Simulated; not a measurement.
# Ga2Se6La2, HSE06: a self-consistent calculation at fixed positions

Program: an electronic-structure code (development build), plane waves with its own PAW datasets. The cell is a known structure type with other elements put in, at an estimated volume. It was generated, and needn't be a real material.

## Input

Lengths are in Å, energies in eV and positions fractional. Keys for the starting density, mixing and convergence are left out.

```yaml
crystal:
  lattice:
    - [3.390484, 1.9575, 5.477722]
    - [-3.390484, 1.9575, 5.477722]
    - [0.0, -3.914988, 5.477722]
  atoms:
    - { symbol: Ga, position: [0.0, 0.0, 0.0] }
    - { symbol: Ga, position: [0.5, 0.5, 0.5] }
    - { symbol: Se, position: [0.8048, 0.6952, 0.25] }
    - { symbol: Se, position: [0.25, 0.8048, 0.6952] }
    - { symbol: Se, position: [0.6952, 0.25, 0.8048] }
    - { symbol: Se, position: [0.1952, 0.3048, 0.75] }
    - { symbol: Se, position: [0.75, 0.1952, 0.3048] }
    - { symbol: Se, position: [0.3048, 0.75, 0.1952] }
    - { symbol: La, position: [0.25, 0.25, 0.25] }
    - { symbol: La, position: [0.75, 0.75, 0.75] }
kpoints:
  mp_grid: { grid: [2, 2, 2], shift: [0, 0, 0] }
magnetization:
  spin_polarized: false
scf:
  occupations: { method: fermi_dirac, width: 0.032 }
hamiltonian:
  pseudopotentials: { kind: paw }
  xc: hse06
total_charge: -1
basis:
  ecutwfc: 420
```

## Result

The hybrid ran on the mesh above. Its free energy and density were then corrected to a 3×3×3 mesh, by adding the change that a PBE run showed between the two meshes.

- Free energy: -52897.6879 eV per cell, -5289.7688 eV per atom (its zero depends on the PAW datasets)
- Valence electrons: 145
- k-points at the start of the run: 4
- Spin: not polarised

Electrons near each atom are the smooth valence density's integral over a sphere (radii in Å: Ga 1.40, Se 1.40, La 1.40). The spheres may overlap, only waves up to 11 Å⁻¹ are summed, and the values aren't ionic charges.

| Atom | Electrons |
|---|---|
| Ga 1 | 12.58 |
| Ga 2 | 12.58 |
| Se 3 | 15.32 |
| Se 4 | 15.32 |
| Se 5 | 15.32 |
| Se 6 | 15.32 |
| Se 7 | 15.32 |
| Se 8 | 15.32 |
| La 9 | 8.08 |
| La 10 | 8.08 |

Long-wave Fourier components of the smooth valence density, as its integral over the cell times exp(-iG·r), in electrons:

| h k l | d, Å | Re | Im |
|---|---|---|---|
| 1 0 1 | 4.778 | 32.1 | 0.00 |
| 0 1 1 | 4.778 | 32.1 | 0.00 |
| 1 1 0 | 4.778 | 32.1 | 0.00 |
| 0 1 -1 | 3.390 | 2.42 | 0.00 |
| 1 0 -1 | 3.390 | 2.42 | 0.00 |
| 1 -1 0 | 3.390 | 2.42 | 0.00 |
| 1 1 2 | 3.366 | 7.77 | 0.00 |
| 2 1 1 | 3.366 | 7.77 | 0.00 |
| 1 2 1 | 3.366 | 7.77 | 0.00 |
| 1 0 2 | 2.883 | -28.1 | 0.00 |
| 2 0 1 | 2.883 | 28.1 | 0.00 |
| 2 1 0 | 2.883 | -28.1 | 0.00 |
| 0 1 2 | 2.883 | 28.1 | 0.00 |
| 0 2 1 | 2.883 | -28.1 | 0.00 |

This state isn't known to be the ground state.
